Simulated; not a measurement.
# InTlSe2, r2SCAN: a self-consistent calculation at fixed positions

Program: an electronic-structure code (development build), plane waves with its own PAW datasets. The cell is a known structure type with other elements put in, at an estimated volume. It was generated, and needn't be a real material.

## Input

Lengths are in Å, energies in eV and positions fractional. Keys for the starting density, mixing and convergence are left out.

```yaml
crystal:
  lattice:
    - [0.0, -2.029305, 3.368872]
    - [0.971411, -1.781702, -3.368872]
    - [7.96129, 0.0, 0.0]
  atoms:
    - { symbol: In, position: [0.5, 0.0, 0.5] }
    - { symbol: Tl, position: [0.0, 0.0, 0.0] }
    - { symbol: Se, position: [0.77, 0.54, 0.69] }
    - { symbol: Se, position: [0.23, 0.46, 0.31] }
kpoints:
  mp_grid: { grid: [5, 6, 3], shift: [0.5, 0.5, 0.5] }
magnetization:
  spin_polarized: false
scf:
  occupations: { method: fermi_dirac }
  lower_state_search: "off"
hamiltonian:
  pseudopotentials: { kind: paw }
  xc: r2scan
basis:
  ecutwfc: 500
```

## Result

- Free energy: -28029.1225 eV per cell, -7007.2806 eV per atom (its zero depends on the PAW datasets)
- Energy extrapolated to zero smearing: -28029.1221 eV per cell
- Valence electrons: 58
- k-points at the start of the run: 45
- Spin: not polarised

Electrons near each atom are the smooth valence density's integral over a sphere (radii in Å: In 1.40, Tl 1.40, Se 1.40). The spheres may overlap, only waves up to 11 Å⁻¹ are summed, and the values aren't ionic charges.

| Atom | Electrons |
|---|---|
| In 1 | 11.45 |
| Tl 2 | 11.20 |
| Se 3 | 15.12 |
| Se 4 | 15.12 |

Long-wave Fourier components of the smooth valence density, as the integral over the cell of the density times exp(-iG·r), in electrons:

| h k l | d, Å | Re | Im |
|---|---|---|---|
| 0 0 1 | 7.631 | -11.2 | 0.00 |
| 0 0 2 | 3.815 | -0.75 | 0.00 |
| 1 0 0 | 3.369 | 2.46 | 0.00 |
| 1 -1 0 | 3.369 | 2.46 | 0.00 |
| 0 1 1 | 3.369 | 2.46 | 0.00 |
| 1 0 1 | 3.264 | -6.74 | 0.00 |
| 1 -1 -1 | 3.264 | -6.74 | 0.00 |
| 0 1 0 | 3.264 | -6.74 | 0.00 |
| 1 0 -1 | 2.927 | 33.0 | 0.00 |
| 1 -1 1 | 2.927 | 33.0 | 0.00 |
| 0 1 2 | 2.927 | 33.0 | 0.00 |
| 1 0 2 | 2.733 | 11.4 | 0.00 |
| 0 1 -1 | 2.733 | 11.4 | 0.00 |
| 1 -1 -2 | 2.733 | 11.4 | 0.00 |

This state isn't known to be the ground state.
